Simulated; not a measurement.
# WH3, r2SCAN: a self-consistent calculation at fixed positions

Program: an electronic-structure code (development build), plane waves with its own PAW datasets. The system is an isolated atom, molecule or cluster in a periodic box.

## Input

Lengths are in Å, energies in eV and positions fractional. Keys for the starting density, mixing and convergence are left out.

```yaml
crystal:
  lattice:
    - [10.554414, 0.0, 0.0]
    - [0.0, 10.554414, 0.0]
    - [0.0, 0.0, 10.554414]
  atoms:
    - { symbol: W, position: [0.5, 0.5, 0.5] }
    - { symbol: H, position: [0.666390805, 0.5, 0.56835614] }
    - { symbol: H, position: [0.416804597, 0.644098664, 0.56835614] }
    - { symbol: H, position: [0.416804597, 0.355901336, 0.56835614] }
kpoints:
  mp_grid: { grid: [1, 1, 1], shift: [0.0, 0.0, 0.0] }
magnetization:
  spin_polarized: false
scf:
  occupations: { method: gaussian, width: 0.0414 }
  lower_state_search: "off"
hamiltonian:
  pseudopotentials: { kind: paw }
  xc: r2scan
total_charge: -1
basis:
  ecutwfc: 500
```

## Result

- Free energy: -10438.5654 eV per cell, -2609.6414 eV per atom (its zero depends on the PAW datasets)
- Energy extrapolated to zero smearing: -10438.5441 eV per cell
- Valence electrons: 18
- k-points at the start of the run: 1
- Spin: not polarised

Electrons near each atom are the smooth valence density's integral over a sphere (radii in Å: W 1.40, H 0.66). The spheres may overlap, only waves up to 11 Å⁻¹ are summed, and the values aren't ionic charges.

| Atom | Electrons |
|---|---|
| W 1 | 12.08 |
| H 2 | 0.64 |
| H 3 | 0.64 |
| H 4 | 0.64 |

Long-wave Fourier components of the smooth valence density, as its integral over the cell times exp(-iG·r), in electrons:

| h k l | d, Å | Re | Im |
|---|---|---|---|
| 0 0 1 | 10.554 | -16.3 | 1.38 |
| 0 1 0 | 10.554 | -16.0 | 0.00 |
| 1 0 0 | 10.554 | -15.9 | -0.21 |
| 0 1 1 | 7.463 | 14.6 | -0.96 |
| 0 1 -1 | 7.463 | 14.6 | 0.96 |
| 1 0 1 | 7.463 | 14.6 | -0.79 |
| 1 0 -1 | 7.463 | 14.5 | 1.12 |
| 1 1 0 | 7.463 | 14.3 | -0.27 |
| 1 -1 0 | 7.463 | 14.3 | -0.27 |
| 1 1 1 | 6.094 | -13.0 | 0.86 |
| 1 1 -1 | 6.094 | -13.2 | -0.37 |
| 1 -1 1 | 6.094 | -13.0 | 0.86 |
| 1 -1 -1 | 6.094 | -13.2 | -0.37 |
| 0 0 2 | 5.277 | 12.7 | -2.48 |

A later search on this cell and these settings reached a state 18 meV per atom lower, so the state above isn't the ground state.
